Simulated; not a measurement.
# LaTl, PBE: a self-consistent calculation at fixed positions

Program: an electronic-structure code (development build), plane waves with its own PAW datasets. The cell is a known structure type with other elements put in, at an estimated volume. It was generated, and needn't be a real material.

## Input

Lengths are in Å, energies in eV and positions fractional. Keys for the starting density, mixing and convergence are left out.

```yaml
crystal:
  lattice:
    - [0.0, 3.285284, 3.285284]
    - [3.285284, 0.0, 3.285284]
    - [3.285284, 3.285284, 0.0]
  atoms:
    - { symbol: La, position: [0.0, 0.0, 0.0] }
    - { symbol: Tl, position: [0.5, 0.5, 0.5] }
kpoints:
  mp_grid: { grid: [5, 5, 5], shift: [0.0, 0.0, 0.0] }
magnetization:
  spin_polarized: false
scf:
  occupations: { method: fermi_dirac }
  lower_state_search: "off"
hamiltonian:
  pseudopotentials: { kind: paw }
  xc: pbe
basis:
  ecutwfc: 420
```

## Result

- Free energy: -17694.5813 eV per cell, -8847.2906 eV per atom (its zero depends on the PAW datasets)
- Energy extrapolated to zero smearing: -17694.5112 eV per cell
- Valence electrons: 24
- k-points at the start of the run: 10
- Spin: not polarised

Electrons near each atom are the smooth valence density's integral over a sphere (radii in Å: La 1.40, Tl 1.40). The spheres may overlap, only waves up to 11 Å⁻¹ are summed, and the values aren't ionic charges.

| Atom | Electrons |
|---|---|
| La 1 | 8.16 |
| Tl 2 | 11.41 |

Long-wave Fourier components of the smooth valence density, as its integral over the cell times exp(-iG·r), in electrons:

| h k l | d, Å | Re | Im |
|---|---|---|---|
| 0 0 1 | 3.793 | -3.05 | 0.00 |
| 0 1 0 | 3.793 | -3.05 | 0.00 |
| 1 0 0 | 3.793 | -3.05 | 0.00 |
| 1 1 1 | 3.793 | -3.05 | 0.00 |
| 0 1 1 | 3.285 | 12.1 | 0.00 |
| 1 0 1 | 3.285 | 12.1 | 0.00 |
| 1 1 0 | 3.285 | 12.1 | 0.00 |
| 0 1 -1 | 2.323 | 7.24 | 0.00 |
| 1 0 -1 | 2.323 | 7.24 | 0.00 |
| 1 1 2 | 2.323 | 7.24 | 0.00 |
| 1 2 1 | 2.323 | 7.24 | 0.00 |
| 1 -1 0 | 2.323 | 7.24 | 0.00 |
| 2 1 1 | 2.323 | 7.24 | 0.00 |
| 0 1 2 | 1.981 | -2.27 | 0.00 |

This state isn't known to be the ground state.
